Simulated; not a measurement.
# BaB2O5Cu, r2SCAN: a self-consistent calculation at fixed positions

Program: an electronic-structure code (development build), plane waves with its own PAW datasets. The cell is strained, with displaced atoms. It was generated, and needn't be a real material.

## Input

Lengths are in Å, energies in eV and positions fractional. Keys for the starting density, mixing and convergence are left out.

```yaml
crystal:
  lattice:
    - [3.194681, 4.454436, -0.006773]
    - [3.179511, -4.443703, -0.051437]
    - [0.452912, -0.018538, -3.838677]
  atoms:
    - { symbol: Ba, position: [0.998434, 0.014353, 0.996102] }
    - { symbol: B, position: [0.500216, 0.885381, 0.599745] }
    - { symbol: B, position: [0.120142, 0.506369, 0.398736] }
    - { symbol: O, position: [0.222384, 0.747377, 0.508916] }
    - { symbol: O, position: [0.544809, 0.086205, 0.734137] }
    - { symbol: O, position: [0.915759, 0.457633, 0.23759] }
    - { symbol: O, position: [0.650206, 0.767021, 0.531663] }
    - { symbol: O, position: [0.232233, 0.337703, 0.483316] }
    - { symbol: Cu, position: [0.5819, 0.408337, 0.522691] }
kpoints:
  mp_grid: { grid: [4, 4, 5], shift: [0.5, 0.5, 0.0] }
magnetization:
  spin_polarized: false
scf:
  occupations: { method: fermi_dirac }
  lower_state_search: "off"
hamiltonian:
  pseudopotentials: { kind: paw }
  xc: r2scan
basis:
  ecutwfc: 500
```

## Result

- Free energy: -15758.2549 eV per cell, -1750.9172 eV per atom (its zero depends on the PAW datasets)
- Energy extrapolated to zero smearing: -15758.1922 eV per cell
- Valence electrons: 65
- k-points at the start of the run: 40
- Spin: not polarised

Electrons near each atom are the smooth valence density's integral over a sphere (radii in Å: Ba 1.40, B 1.15, O 0.95, Cu 1.40). The spheres may overlap, only waves up to 11 Å⁻¹ are summed, and the values aren't ionic charges.

| Atom | Electrons |
|---|---|
| Ba 1 | 7.38 |
| B 2 | 6.39 |
| B 3 | 6.24 |
| O 4 | 6.00 |
| O 5 | 6.09 |
| O 6 | 5.97 |
| O 7 | 6.08 |
| O 8 | 6.03 |
| Cu 9 | 19.43 |

Long-wave Fourier components of the smooth valence density, as the integral over the cell of the density times exp(-iG·r), in electrons:

| h k l | d, Å | Re | Im |
|---|---|---|---|
| 1 0 0 | 5.166 | -10.9 | 4.90 |
| 0 1 0 | 5.143 | -11.2 | -6.41 |
| 1 -1 0 | 4.449 | 3.14 | -8.36 |
| 0 0 1 | 3.834 | -28.7 | 3.10 |
| 0 1 1 | 3.248 | 18.1 | 10.4 |
| 1 0 1 | 3.233 | 17.7 | -13.1 |
| 1 1 0 | 3.162 | 6.44 | 1.33 |
| 1 0 -1 | 2.945 | 19.4 | 10.7 |
| 0 1 -1 | 2.926 | 16.3 | -6.26 |
| 1 -1 -1 | 2.919 | -5.74 | 5.58 |
| 1 -1 1 | 2.890 | -2.80 | 7.70 |
| 2 -1 0 | 2.690 | 2.48 | 13.1 |
| 1 -2 0 | 2.680 | 4.45 | 14.3 |
| 1 1 1 | 2.606 | -11.3 | -0.20 |

This state isn't known to be the ground state.
